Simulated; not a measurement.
# B2Li5N6, r2SCAN: a self-consistent calculation at fixed positions

Program: an electronic-structure code (development build), plane waves with its own PAW datasets. The cell is a known structure type with other elements put in, at an estimated volume. It was generated, and needn't be a real material.

## Input

Lengths are in Å, energies in eV and positions fractional. Keys for the starting density, mixing and convergence are left out.

```yaml
crystal:
  lattice:
    - [0.0, 3.050771, 0.0]
    - [5.213082, -1.525386, 0.0]
    - [2.079364, 0.0, -7.234913]
  atoms:
    - { symbol: B, position: [0.9446, 0.8892, 0.5852] }
    - { symbol: B, position: [0.0554, 0.1108, 0.4148] }
    - { symbol: Li, position: [0.37571, 0.75142, 0.3762] }
    - { symbol: Li, position: [0.62429, 0.24858, 0.6238] }
    - { symbol: Li, position: [0.31041, 0.62082, 0.81454] }
    - { symbol: Li, position: [0.68959, 0.37918, 0.18546] }
    - { symbol: "N", position: [0.0262, 0.0524, 0.26] }
    - { symbol: "N", position: [0.9738, 0.9476, 0.74] }
    - { symbol: "N", position: [0.3442, 0.6884, 0.0783] }
    - { symbol: "N", position: [0.6558, 0.3116, 0.9217] }
    - { symbol: Li, position: [0.0, 0.0, 0.0] }
    - { symbol: "N", position: [0.1725, 0.345, 0.4135] }
    - { symbol: "N", position: [0.8275, 0.655, 0.5865] }
kpoints:
  mp_grid: { grid: [6, 4, 3], shift: [0.0, 0.0, 0.0] }
magnetization:
  spin_polarized: false
scf:
  occupations: { method: fermi_dirac, width: 0.0414 }
  lower_state_search: "off"
hamiltonian:
  pseudopotentials: { kind: paw }
  xc: r2scan
basis:
  ecutwfc: 500
```

## Result

- Free energy: -3637.9480 eV per cell, -279.8422 eV per atom (its zero depends on the PAW datasets)
- Energy extrapolated to zero smearing: -3637.9247 eV per cell
- Valence electrons: 51
- k-points at the start of the run: 38
- Spin: not polarised

Electrons near each atom are the smooth valence density's integral over a sphere (radii in Å: B 1.15, Li 1.40, N 1.02). The spheres may overlap, only waves up to 11 Å⁻¹ are summed, and the values aren't ionic charges.

| Atom | Electrons |
|---|---|
| B 1 | 5.71 |
| B 2 | 5.71 |
| Li 3 | 3.33 |
| Li 4 | 3.33 |
| Li 5 | 3.23 |
| Li 6 | 3.23 |
| N 7 | 5.03 |
| N 8 | 5.03 |
| N 9 | 4.34 |
| N 10 | 4.34 |
| Li 11 | 3.38 |
| N 12 | 5.12 |
| N 13 | 5.12 |

Long-wave Fourier components of the smooth valence density, as its integral over the cell times exp(-iG·r), in electrons:

| h k l | d, Å | Re | Im |
|---|---|---|---|
| 0 0 1 | 7.235 | -3.78 | 0.00 |
| 0 1 0 | 5.010 | 2.43 | 0.00 |
| 0 1 1 | 4.784 | -4.76 | 0.00 |
| 0 1 -1 | 3.672 | 2.77 | 0.00 |
| 0 0 2 | 3.618 | 1.16 | 0.00 |
| 0 1 2 | 3.414 | 1.81 | 0.00 |
| 1 0 0 | 2.918 | 6.54 | 0.00 |
| 1 -1 0 | 2.918 | 6.54 | 0.00 |
| 1 0 1 | 2.785 | -10.5 | 0.00 |
| 1 -1 -1 | 2.785 | -10.5 | 0.00 |
| 1 0 -1 | 2.634 | 0.67 | 0.00 |
| 1 -1 1 | 2.634 | 0.67 | 0.00 |
| 0 1 -2 | 2.611 | -9.47 | 0.00 |
| 0 2 1 | 2.600 | 1.33 | 0.00 |

This state isn't known to be the ground state.
